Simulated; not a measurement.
# Sn4Ce2Tm2, r2SCAN: a self-consistent calculation at fixed positions

Program: an electronic-structure code (development build), plane waves with its own PAW datasets. The cell is a known structure type with other elements put in, then strained and with its atoms displaced. It was generated, and needn't be a real material.

## Input

Lengths are in Å, energies in eV and positions fractional. Keys for the starting density, mixing and convergence are left out.

```yaml
crystal:
  lattice:
    - [4.705625, -0.012784, 0.058478]
    - [2.378795, -9.385563, -0.073315]
    - [-0.059517, -0.051357, -4.715088]
  atoms:
    - { symbol: Sn, position: [0.412327, 0.063351, 0.751972] }
    - { symbol: Sn, position: [0.573771, 0.914841, 0.273827] }
    - { symbol: Ce, position: [0.208903, 0.770574, 0.717081] }
    - { symbol: Ce, position: [0.924334, 0.230608, 0.328276] }
    - { symbol: Sn, position: [0.72332, 0.506276, 0.806775] }
    - { symbol: Sn, position: [0.257429, 0.490692, 0.201229] }
    - { symbol: Tm, position: [0.306821, 0.359318, 0.719648] }
    - { symbol: Tm, position: [0.638491, 0.649351, 0.250812] }
kpoints:
  mp_grid: { grid: [4, 2, 4], shift: [0.5, 0.5, 0.5] }
magnetization:
  spin_polarized: false
scf:
  occupations: { method: methfessel_paxton, width: 0.0102 }
  lower_state_search: standard
hamiltonian:
  pseudopotentials: { kind: paw }
  xc: r2scan
basis:
  ecutwfc: 500
```

## Result

- Free energy: -63176.2455 eV per cell, -7897.0307 eV per atom (its zero depends on the PAW datasets)
- Energy extrapolated to zero smearing: -63176.2454 eV per cell
- Valence electrons: 126
- k-points at the start of the run: 16
- Spin: not polarised

Electrons near each atom are the smooth valence density's integral over a sphere (radii in Å: Sn 1.40, Ce 1.40, Tm 1.40). The spheres may overlap, only waves up to 11 Å⁻¹ are summed, and the values aren't ionic charges.

| Atom | Electrons |
|---|---|
| Sn 1 | 12.45 |
| Sn 2 | 12.51 |
| Ce 3 | 9.34 |
| Ce 4 | 9.29 |
| Sn 5 | 12.73 |
| Sn 6 | 12.73 |
| Tm 7 | 21.37 |
| Tm 8 | 21.49 |

Long-wave Fourier components of the smooth valence density, as its integral over the cell times exp(-iG·r), in electrons:

| h k l | d, Å | Re | Im |
|---|---|---|---|
| 0 1 0 | 9.377 | -27.0 | 2.09 |
| 0 0 1 | 4.713 | -3.48 | 0.36 |
| 0 2 0 | 4.689 | 10.1 | 2.85 |
| 1 1 0 | 4.569 | -22.5 | -9.78 |
| 1 0 0 | 4.557 | -31.5 | -8.20 |
| 0 1 1 | 4.249 | 18.2 | 4.16 |
| 0 1 -1 | 4.175 | -30.7 | 3.16 |
| 1 2 0 | 3.770 | 11.7 | 3.06 |
| 1 -1 0 | 3.748 | 18.7 | 11.0 |
| 0 2 1 | 3.361 | -9.17 | -0.69 |
| 1 0 -1 | 3.326 | -28.1 | 1.12 |
| 1 1 -1 | 3.312 | 18.0 | -0.38 |
| 0 2 -1 | 3.288 | 27.7 | -7.17 |
| 1 1 1 | 3.250 | -16.3 | -1.70 |

This state isn't known to be the ground state.
